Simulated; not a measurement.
# FeF3Na, LDA +U: a self-consistent calculation at fixed positions

Program: an electronic-structure code (development build), plane waves with its own PAW datasets. The cell is a known structure type with other elements put in, at an estimated volume. It was generated, and needn't be a real material.

## Input

Lengths are in Å, energies in eV and positions fractional. Keys for the starting density, mixing and convergence are left out.

```yaml
crystal:
  lattice:
    - [4.26260939, 0.0, 0.0]
    - [0.0, 4.26260939, 0.0]
    - [0.0, 0.0, 4.26260939]
  symmetry: { detect: false, time_reversal: true }
  atoms:
    - { symbol: Fe, position: [0.0, 0.0, 0.0], spin: 4.0 }
    - { symbol: F, position: [0.5, 0.0, 0.0] }
    - { symbol: F, position: [0.0, 0.5, 0.0] }
    - { symbol: F, position: [0.0, 0.0, 0.5] }
    - { symbol: Na, position: [0.5, 0.5, 0.5] }
kpoints:
  mp_grid: { grid: [4, 4, 4], shift: [0.5, 0.5, 0.5] }
magnetization:
  spin_polarized: true
scf:
  occupations: { method: gaussian, width: 0.0201 }
hamiltonian:
  pseudopotentials: { kind: paw }
  xc: lda
  hubbard:
    projectors: all-electron-ortho-atomic
    sites: [{ species: Fe, l: d, u_eff: 6.25 }]
basis:
  ecutwfc: 420
```

## Result

- Free energy: -8268.1989 eV per cell, -1653.6398 eV per atom (its zero depends on the PAW datasets)
- Energy extrapolated to zero smearing: -8268.1989 eV per cell
- Valence electrons: 46
- k-points at the start of the run: 32
- Spin: collinear
- Total spin moment of the cell: about 4.0 μB

Electrons near each atom are the smooth valence density's integral over a sphere (radii in Å: Fe 1.40, F 0.96, Na 1.40). The spheres may overlap, only waves up to 11 Å⁻¹ are summed, and the values aren't ionic charges. The spin moments are the program's own, from other spheres that don't overlap.

| Atom | Electrons | Spin moment, μB |
|---|---|---|
| Fe 1 | 15.09 | 3.53 |
| F 2 | 6.66 | 0.04 |
| F 3 | 6.66 | 0.04 |
| F 4 | 6.66 | 0.04 |
| Na 5 | 8.05 | 0.00 |

Eigenvalues of the Hubbard occupation matrices (spin up; spin down):

- Fe 1 3d: 1.00 1.00 1.00 1.00 1.00; 0.02 0.02 0.06 0.07 1.00

Long-wave Fourier components of the smooth valence density, as the integral over the cell of the density times exp(-iG·r), in electrons:

| h k l | d, Å | Re | Im |
|---|---|---|---|
| 0 0 1 | 4.263 | 11.9 | 0.00 |
| 0 1 0 | 4.263 | 11.9 | 0.00 |
| 1 0 0 | 4.263 | 11.9 | 0.00 |
| 0 1 1 | 3.014 | 12.3 | 0.00 |
| 0 1 -1 | 3.014 | 12.5 | 0.00 |
| 1 0 1 | 3.014 | 12.4 | 0.00 |
| 1 0 -1 | 3.014 | 12.4 | 0.00 |
| 1 1 0 | 3.014 | 12.4 | 0.00 |
| 1 -1 0 | 3.014 | 12.4 | 0.00 |
| 1 1 1 | 2.461 | -10.6 | 0.00 |
| 1 1 -1 | 2.461 | -10.5 | 0.00 |
| 1 -1 1 | 2.461 | -10.5 | 0.00 |
| 1 -1 -1 | 2.461 | -10.6 | 0.00 |
| 0 0 2 | 2.131 | 27.3 | 0.00 |

This state isn't known to be the ground state.
